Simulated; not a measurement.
# Ce4As4I4, PBE: a self-consistent calculation at fixed positions

Program: an electronic-structure code (development build), plane waves with its own PAW datasets. The cell is a known structure type with other elements put in, then strained and with its atoms displaced. It was generated, and needn't be a real material.

## Input

Lengths are in Å, energies in eV and positions fractional. Keys for the starting density, mixing and convergence are left out.

```yaml
crystal:
  lattice:
    - [8.064093, 0.024666, -0.069314]
    - [0.014103, 4.774749, -0.069304]
    - [-0.067752, -0.118485, 8.136633]
  atoms:
    - { symbol: Ce, position: [0.987998, 0.239559, 0.738053] }
    - { symbol: Ce, position: [0.50639, 0.732359, 0.225962] }
    - { symbol: Ce, position: [0.502706, 0.247075, 0.777147] }
    - { symbol: Ce, position: [0.006836, 0.746607, 0.268642] }
    - { symbol: As, position: [0.242591, 0.247647, 0.086139] }
    - { symbol: As, position: [0.267271, 0.743061, 0.597844] }
    - { symbol: As, position: [0.736454, 0.266144, 0.412827] }
    - { symbol: As, position: [0.768157, 0.746186, 0.917698] }
    - { symbol: I, position: [0.27123, 0.232017, 0.431687] }
    - { symbol: I, position: [0.230205, 0.754717, 0.921344] }
    - { symbol: I, position: [0.77241, 0.260105, 0.075996] }
    - { symbol: I, position: [0.727453, 0.758456, 0.573799] }
kpoints:
  mp_grid: { grid: [3, 4, 3], shift: [0.0, 0.5, 0.5] }
magnetization:
  spin_polarized: false
scf:
  occupations: { method: fermi_dirac }
  lower_state_search: "off"
hamiltonian:
  pseudopotentials: { kind: paw }
  xc: pbe
total_charge: 2
basis:
  ecutwfc: 420
```

## Result

- Free energy: -75808.0311 eV per cell, -6317.3359 eV per atom (its zero depends on the PAW datasets)
- Energy extrapolated to zero smearing: -75807.5718 eV per cell
- Valence electrons: 174
- k-points at the start of the run: 18
- Spin: not polarised

Electrons near each atom are the smooth valence density's integral over a sphere (radii in Å: Ce 1.40, As 1.40, I 1.40). The spheres may overlap, only waves up to 11 Å⁻¹ are summed, and the values aren't ionic charges.

| Atom | Electrons |
|---|---|
| Ce 1 | 9.21 |
| Ce 2 | 9.21 |
| Ce 3 | 9.22 |
| Ce 4 | 9.20 |
| As 5 | 14.03 |
| As 6 | 14.03 |
| As 7 | 14.04 |
| As 8 | 14.06 |
| I 9 | 15.11 |
| I 10 | 15.15 |
| I 11 | 15.16 |
| I 12 | 15.13 |

Long-wave Fourier components of the smooth valence density, as its integral over the cell times exp(-iG·r), in electrons:

| h k l | d, Å | Re | Im |
|---|---|---|---|
| 0 0 1 | 8.133 | 1.57 | 1.22 |
| 1 0 0 | 8.063 | -0.66 | 0.84 |
| 1 0 -1 | 5.775 | 5.06 | -0.06 |
| 1 0 1 | 5.679 | 7.63 | 0.01 |
| 0 1 0 | 4.773 | -0.56 | 0.08 |
| 0 1 -1 | 4.170 | 19.2 | -1.71 |
| 1 1 0 | 4.118 | 1.36 | -2.74 |
| 1 -1 0 | 4.097 | 0.12 | -3.30 |
| 0 0 2 | 4.067 | 24.4 | -0.40 |
| 0 1 1 | 4.066 | -21.4 | 2.00 |
| 2 0 0 | 4.032 | -67.5 | 1.98 |
| 1 1 -1 | 3.724 | 4.73 | -0.61 |
| 1 -1 1 | 3.683 | -5.12 | -2.20 |
| 1 0 -2 | 3.656 | 2.44 | -0.26 |

This state isn't known to be the ground state.
